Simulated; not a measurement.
# Fe2O6La2, PBE +U: a self-consistent calculation at fixed positions

Program: an electronic-structure code (development build), plane waves with its own PAW datasets. The cell is a known structure type with other elements put in, at an estimated volume. It was generated, and needn't be a real material.

## Input

Lengths are in Å, energies in eV and positions fractional. Keys for the starting density, mixing and convergence are left out.

```yaml
crystal:
  lattice:
    - [0.0, 4.0581786, 4.0581786]
    - [4.0581786, 0.0, 4.0581786]
    - [4.0581786, 4.0581786, 0.0]
  atoms:
    - { symbol: Fe, position: [0.0, 0.0, 0.0], spin: 5.0 }
    - { symbol: Fe, position: [0.5, 0.5, 0.5], spin: 5.0 }
    - { symbol: O, position: [0.75, 0.25, 0.25] }
    - { symbol: O, position: [0.25, 0.75, 0.75] }
    - { symbol: O, position: [0.25, 0.75, 0.25] }
    - { symbol: O, position: [0.75, 0.25, 0.75] }
    - { symbol: O, position: [0.25, 0.25, 0.75] }
    - { symbol: O, position: [0.75, 0.75, 0.25] }
    - { symbol: La, position: [0.25, 0.25, 0.25] }
    - { symbol: La, position: [0.75, 0.75, 0.75] }
kpoints:
  mp_grid: { grid: [4, 4, 4], shift: [0.0, 0.0, 0.0] }
magnetization:
  spin_polarized: true
scf:
  occupations: { method: fermi_dirac, width: 0.0109 }
hamiltonian:
  pseudopotentials: { kind: paw }
  xc: pbe
  hubbard:
    projectors: all-electron-ortho-atomic
    sites: [{ species: Fe, l: d, u_eff: 4.56 }]
basis:
  ecutwfc: 420
```

## Result

- Free energy: -24869.9927 eV per cell, -2486.9993 eV per atom (its zero depends on the PAW datasets)
- Energy extrapolated to zero smearing: -24869.9927 eV per cell
- Valence electrons: 90
- k-points at the start of the run: 36 (the crystal's symmetry wasn't imposed)
- Spin: collinear
- Total spin moment of the cell: about 0.0 μB

Electrons near each atom are the smooth valence density's integral over a sphere (radii in Å: Fe 1.40, O 0.95, La 1.40). The spheres may overlap, only waves up to 11 Å⁻¹ are summed, and the values aren't ionic charges. The spin moments are the program's own, from other spheres that don't overlap.

| Atom | Electrons | Spin moment, μB |
|---|---|---|
| Fe 1 | 15.76 | -3.87 |
| Fe 2 | 15.76 | 3.87 |
| O 3 | 5.65 | 0.00 |
| O 4 | 5.65 | 0.00 |
| O 5 | 5.65 | 0.00 |
| O 6 | 5.65 | 0.00 |
| O 7 | 5.65 | 0.00 |
| O 8 | 5.65 | 0.00 |
| La 9 | 8.00 | 0.00 |
| La 10 | 8.00 | 0.00 |

Long-wave Fourier components of the smooth valence density, as the integral over the cell of the density times exp(-iG·r), in electrons:

| h k l | d, Å | Re | Im |
|---|---|---|---|
| 0 1 1 | 4.058 | 24.2 | 0.00 |
| 1 0 1 | 4.058 | 24.2 | 0.00 |
| 1 1 0 | 4.058 | 24.2 | 0.00 |
| 0 1 -1 | 2.870 | 20.3 | 0.00 |
| 1 0 -1 | 2.870 | 20.3 | 0.00 |
| 1 1 2 | 2.870 | 20.3 | 0.00 |
| 1 2 1 | 2.870 | 20.3 | 0.00 |
| 1 -1 0 | 2.870 | 20.3 | 0.00 |
| 2 1 1 | 2.870 | 20.3 | 0.00 |
| 0 0 2 | 2.343 | -7.78 | 0.00 |
| 0 2 0 | 2.343 | -7.78 | 0.00 |
| 2 0 0 | 2.343 | -7.78 | 0.00 |
| 2 2 2 | 2.343 | -7.78 | 0.00 |
| 0 2 2 | 2.029 | 38.3 | 0.00 |

This state isn't known to be the ground state.
